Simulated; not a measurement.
# S2PtRb2, BLYP: a self-consistent calculation at fixed positions

Program: an electronic-structure code (development build), plane waves with its own PAW datasets. The cell matches entry 1534324 of the Crystallography Open Database, at 1.033 times its volume per atom.

## Input

Lengths are in Å, energies in eV and positions fractional. Keys for the starting density, mixing and convergence are left out.

```yaml
crystal:
  lattice:
    - [-4.98836713, 3.70463334, 1.8396815]
    - [4.98836713, -3.70463334, 1.8396815]
    - [4.98836713, 3.70463334, -1.8396815]
  atoms:
    - { symbol: S, position: [0.705, 0.5, 0.205] }
    - { symbol: S, position: [0.295, 0.5, 0.795] }
    - { symbol: Pt, position: [0.0, 0.0, 0.0] }
    - { symbol: Rb, position: [0.5, 0.185, 0.685] }
    - { symbol: Rb, position: [0.5, 0.815, 0.315] }
kpoints:
  mp_grid: { grid: [6, 5, 3], shift: [0.0, 0.0, 0.0] }
magnetization:
  spin_polarized: false
scf:
  occupations: { method: fermi_dirac }
  lower_state_search: "off"
hamiltonian:
  pseudopotentials: { kind: paw }
  xc: blyp
basis:
  ecutwfc: 420
```

## Result

- Free energy: -20926.4273 eV per cell, -4185.2855 eV per atom (its zero depends on the PAW datasets)
- Energy extrapolated to zero smearing: -20926.4270 eV per cell
- Valence electrons: 48
- k-points at the start of the run: 46
- Spin: not polarised

Electrons near each atom are the smooth valence density's integral over a sphere (radii in Å: S 1.32, Pt 1.40, Rb 1.40). The spheres may overlap, only waves up to 11 Å⁻¹ are summed, and the values aren't ionic charges.

| Atom | Electrons |
|---|---|
| S 1 | 5.43 |
| S 2 | 5.43 |
| Pt 3 | 17.11 |
| Rb 4 | 7.47 |
| Rb 5 | 7.47 |

Long-wave Fourier components of the smooth valence density, as its integral over the cell times exp(-iG·r), in electrons:

| h k l | d, Å | Re | Im |
|---|---|---|---|
| 0 0 1 | 5.948 | 12.8 | 0.00 |
| 1 -1 0 | 5.948 | 12.8 | 0.00 |
| 1 -1 -1 | 4.988 | 15.1 | 0.00 |
| 1 -1 1 | 3.705 | 17.1 | 0.00 |
| 0 1 0 | 3.452 | 9.42 | 0.00 |
| 1 0 -1 | 3.452 | 9.42 | 0.00 |
| 0 1 -1 | 3.295 | 0.86 | 0.00 |
| 1 0 0 | 3.295 | 0.86 | 0.00 |
| 1 -1 -2 | 3.034 | 20.2 | 0.00 |
| 2 -2 -1 | 3.034 | 20.2 | 0.00 |
| 0 0 2 | 2.974 | 0.65 | 0.00 |
| 2 -2 0 | 2.974 | 0.65 | 0.00 |
| 0 1 1 | 2.750 | 13.9 | 0.00 |
| 1 0 -2 | 2.750 | 13.9 | 0.00 |

This state isn't known to be the ground state.
